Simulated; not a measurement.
# Ce2O6B2, r2SCAN: a self-consistent calculation at fixed positions

Program: an electronic-structure code (development build), plane waves with its own PAW datasets. The cell matches entry 1511027 of the Crystallography Open Database, at 1.035 times its volume per atom.

## Input

Lengths are in Å, energies in eV and positions fractional. Keys for the starting density, mixing and convergence are left out.

```yaml
crystal:
  lattice:
    - [6.374006, 0.0, 0.0]
    - [0.0, 5.116945, 0.0]
    - [-1.258346, 0.0, 3.984173]
  atoms:
    - { symbol: Ce, position: [0.7755, 0.25, 0.6209] }
    - { symbol: Ce, position: [0.2245, 0.75, 0.3791] }
    - { symbol: O, position: [0.376, 0.25, 0.311] }
    - { symbol: O, position: [0.624, 0.75, 0.689] }
    - { symbol: B, position: [0.215, 0.25, 0.999] }
    - { symbol: B, position: [0.785, 0.75, 0.001] }
    - { symbol: O, position: [0.179, 0.018, 0.845] }
    - { symbol: O, position: [0.821, 0.518, 0.155] }
    - { symbol: O, position: [0.821, 0.982, 0.155] }
    - { symbol: O, position: [0.179, 0.482, 0.845] }
kpoints:
  mp_grid: { grid: [3, 4, 5], shift: [0.0, 0.5, 0.5] }
magnetization:
  spin_polarized: false
scf:
  occupations: { method: fermi_dirac }
  lower_state_search: standard
hamiltonian:
  pseudopotentials: { kind: paw }
  xc: r2scan
basis:
  ecutwfc: 500
```

## Result

- Free energy: -16918.6161 eV per cell, -1691.8616 eV per atom (its zero depends on the PAW datasets)
- Energy extrapolated to zero smearing: -16918.3740 eV per cell
- Valence electrons: 66
- k-points at the start of the run: 16
- Spin: not polarised

Electrons near each atom are the smooth valence density's integral over a sphere (radii in Å: Ce 1.40, O 0.95, B 1.15). The spheres may overlap, only waves up to 11 Å⁻¹ are summed, and the values aren't ionic charges.

| Atom | Electrons |
|---|---|
| Ce 1 | 9.16 |
| Ce 2 | 9.16 |
| O 3 | 5.85 |
| O 4 | 5.85 |
| B 5 | 5.69 |
| B 6 | 5.69 |
| O 7 | 5.93 |
| O 8 | 5.93 |
| O 9 | 5.93 |
| O 10 | 5.93 |

Long-wave Fourier components of the smooth valence density, as the integral over the cell of the density times exp(-iG·r), in electrons:

| h k l | d, Å | Re | Im |
|---|---|---|---|
| 1 0 0 | 6.078 | 5.58 | 0.00 |
| 0 0 1 | 3.984 | 1.53 | 0.00 |
| 1 0 -1 | 3.917 | 7.11 | 0.00 |
| 1 1 0 | 3.914 | 0.17 | 0.00 |
| 1 -1 0 | 3.914 | -0.17 | 0.00 |
| 0 1 1 | 3.144 | -0.12 | 0.00 |
| 0 1 -1 | 3.144 | 0.12 | 0.00 |
| 1 1 -1 | 3.110 | -16.0 | 0.00 |
| 1 -1 -1 | 3.110 | 16.0 | 0.00 |
| 2 0 0 | 3.039 | -22.5 | 0.00 |
| 1 0 1 | 2.950 | 7.83 | 0.00 |
| 2 0 -1 | 2.869 | -20.2 | 0.00 |
| 2 1 0 | 2.613 | 8.39 | 0.00 |
| 2 -1 0 | 2.613 | -8.39 | 0.00 |

This state isn't known to be the ground state. Spin polarisation was switched off, and a magnetic state may lie much lower.
